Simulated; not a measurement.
# Lu4Cl4Mg2, r2SCAN with spin-orbit coupling: a self-consistent calculation at fixed positions

Program: an electronic-structure code (development build), plane waves with its own PAW datasets. The cell is a known structure type with other elements put in, at an estimated volume. It was generated, and needn't be a real material.

## Input

Lengths are in Å, energies in eV and positions fractional. Keys for the starting density, mixing and convergence are left out.

```yaml
crystal:
  lattice:
    - [7.483447, 0.0, 0.0]
    - [0.0, 7.483447, 0.0]
    - [0.0, 0.0, 4.407577]
  atoms:
    - { symbol: Lu, position: [0.17829, 0.67829, 0.5] }
    - { symbol: Lu, position: [0.32171, 0.17829, 0.5] }
    - { symbol: Lu, position: [0.82171, 0.32171, 0.5] }
    - { symbol: Lu, position: [0.67829, 0.82171, 0.5] }
    - { symbol: Cl, position: [0.37965, 0.87966, 0.0] }
    - { symbol: Cl, position: [0.12034, 0.37965, 0.0] }
    - { symbol: Cl, position: [0.62035, 0.12034, 0.0] }
    - { symbol: Cl, position: [0.87966, 0.62035, 0.0] }
    - { symbol: Mg, position: [0.0, 0.0, 0.0] }
    - { symbol: Mg, position: [0.5, 0.5, 0.0] }
kpoints:
  mp_grid: { grid: [3, 3, 4], shift: [0.5, 0.5, 0.5] }
magnetization:
  noncollinear: true
  spin_orbit: true
scf:
  occupations: { method: fermi_dirac, width: 0.0121 }
hamiltonian:
  pseudopotentials: { kind: paw_fr }
  xc: r2scan
basis:
  ecutwfc: 500
```

## Result

- Free energy: -67063.8022 eV per cell, -6706.3802 eV per atom (its zero depends on the PAW datasets)
- Energy extrapolated to zero smearing: -67063.8004 eV per cell
- Valence electrons: 148
- k-points at the start of the run: 6
- Spin: spinor wavefunctions, with every site's spin moment under 0.01 μB

Electrons near each atom are the smooth valence density's integral over a sphere (radii in Å: Lu 1.40, Cl 1.28, Mg 1.40). The spheres may overlap, only waves up to 11 Å⁻¹ are summed, and the values aren't ionic charges.

| Atom | Electrons |
|---|---|
| Lu 1 | 22.66 |
| Lu 2 | 22.66 |
| Lu 3 | 22.66 |
| Lu 4 | 22.66 |
| Cl 5 | 6.27 |
| Cl 6 | 6.27 |
| Cl 7 | 6.27 |
| Cl 8 | 6.27 |
| Mg 9 | 8.79 |
| Mg 10 | 8.79 |

Long-wave Fourier components of the smooth valence density, as its integral over the cell times exp(-iG·r), in electrons:

| h k l | d, Å | Re | Im |
|---|---|---|---|
| 1 1 0 | 5.292 | -10.5 | 0.00 |
| 1 -1 0 | 5.292 | -10.5 | 0.00 |
| 0 0 1 | 4.408 | -45.4 | 0.00 |
| 0 2 0 | 3.742 | -30.5 | 0.00 |
| 2 0 0 | 3.742 | -30.5 | 0.00 |
| 1 1 1 | 3.387 | 19.9 | 0.00 |
| 1 1 -1 | 3.387 | 19.9 | 0.00 |
| 1 -1 1 | 3.387 | 19.9 | 0.00 |
| 1 -1 -1 | 3.387 | 19.9 | 0.00 |
| 1 2 0 | 3.347 | -40.1 | 0.00 |
| 1 -2 0 | 3.347 | 40.1 | 0.00 |
| 2 1 0 | 3.347 | 40.1 | 0.00 |
| 2 -1 0 | 3.347 | -40.1 | 0.00 |
| 0 2 1 | 2.853 | 55.6 | 0.00 |

A later search on this cell and these settings reached a lower state, so the state above isn't the ground state.
